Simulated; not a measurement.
# NH3, PBE: a self-consistent calculation at fixed positions

Program: an electronic-structure code (development build), plane waves with its own PAW datasets. The system is an isolated atom, molecule or cluster in a periodic box.

## Input

Lengths are in Å, energies in eV and positions fractional. Keys for the starting density, mixing and convergence are left out.

```yaml
crystal:
  lattice:
    - [10.469036, 0.0, 0.0]
    - [0.0, 10.104694, 0.0]
    - [0.0, 0.0, 10.222665]
  atoms:
    - { symbol: "N", position: [0.49600562, 0.474295766, 0.489897216] }
    - { symbol: H, position: [0.429922501, 0.512599383, 0.55971617] }
    - { symbol: H, position: [0.529850169, 0.554575902, 0.44028383] }
    - { symbol: H, position: [0.570077499, 0.445424098, 0.545591895] }
kpoints:
  mp_grid: { grid: [1, 1, 1], shift: [0.0, 0.0, 0.0] }
magnetization:
  spin_polarized: false
scf:
  occupations: { method: gaussian, width: 0.028 }
  lower_state_search: "off"
hamiltonian:
  pseudopotentials: { kind: paw }
  xc: pbe
basis:
  ecutwfc: 420
```

## Result

- Free energy: -432.5903 eV per cell, -108.1476 eV per atom (its zero depends on the PAW datasets)
- Energy extrapolated to zero smearing: -432.5903 eV per cell
- Valence electrons: 8
- k-points at the start of the run: 1
- Spin: not polarised

Electrons near each atom are the smooth valence density's integral over a sphere (radii in Å: N 1.02, H 0.66). The spheres may overlap, only waves up to 11 Å⁻¹ are summed, and the values aren't ionic charges.

| Atom | Electrons |
|---|---|
| N 1 | 5.39 |
| H 2 | 0.88 |
| H 3 | 0.96 |
| H 4 | 0.99 |

Long-wave Fourier components of the smooth valence density, as its integral over the cell times exp(-iG·r), in electrons:

| h k l | d, Å | Re | Im |
|---|---|---|---|
| 1 0 0 | 10.469 | -7.55 | -0.01 |
| 0 0 1 | 10.223 | -7.53 | -0.14 |
| 0 1 0 | 10.105 | -7.50 | -0.83 |
| 1 0 1 | 7.314 | 7.15 | 0.18 |
| 1 0 -1 | 7.314 | 7.07 | -0.17 |
| 1 1 0 | 7.271 | 7.11 | 0.81 |
| 1 -1 0 | 7.271 | 7.04 | -0.76 |
| 0 1 1 | 7.186 | 7.10 | 0.92 |
| 0 1 -1 | 7.186 | 7.03 | 0.67 |
| 1 1 1 | 5.925 | -6.78 | -0.87 |
| 1 1 -1 | 5.925 | -6.63 | -0.68 |
| 1 -1 1 | 5.925 | -6.66 | 0.53 |
| 1 -1 -1 | 5.925 | -6.63 | 0.94 |
| 2 0 0 | 5.234 | 6.35 | 0.01 |

This state isn't known to be the ground state.
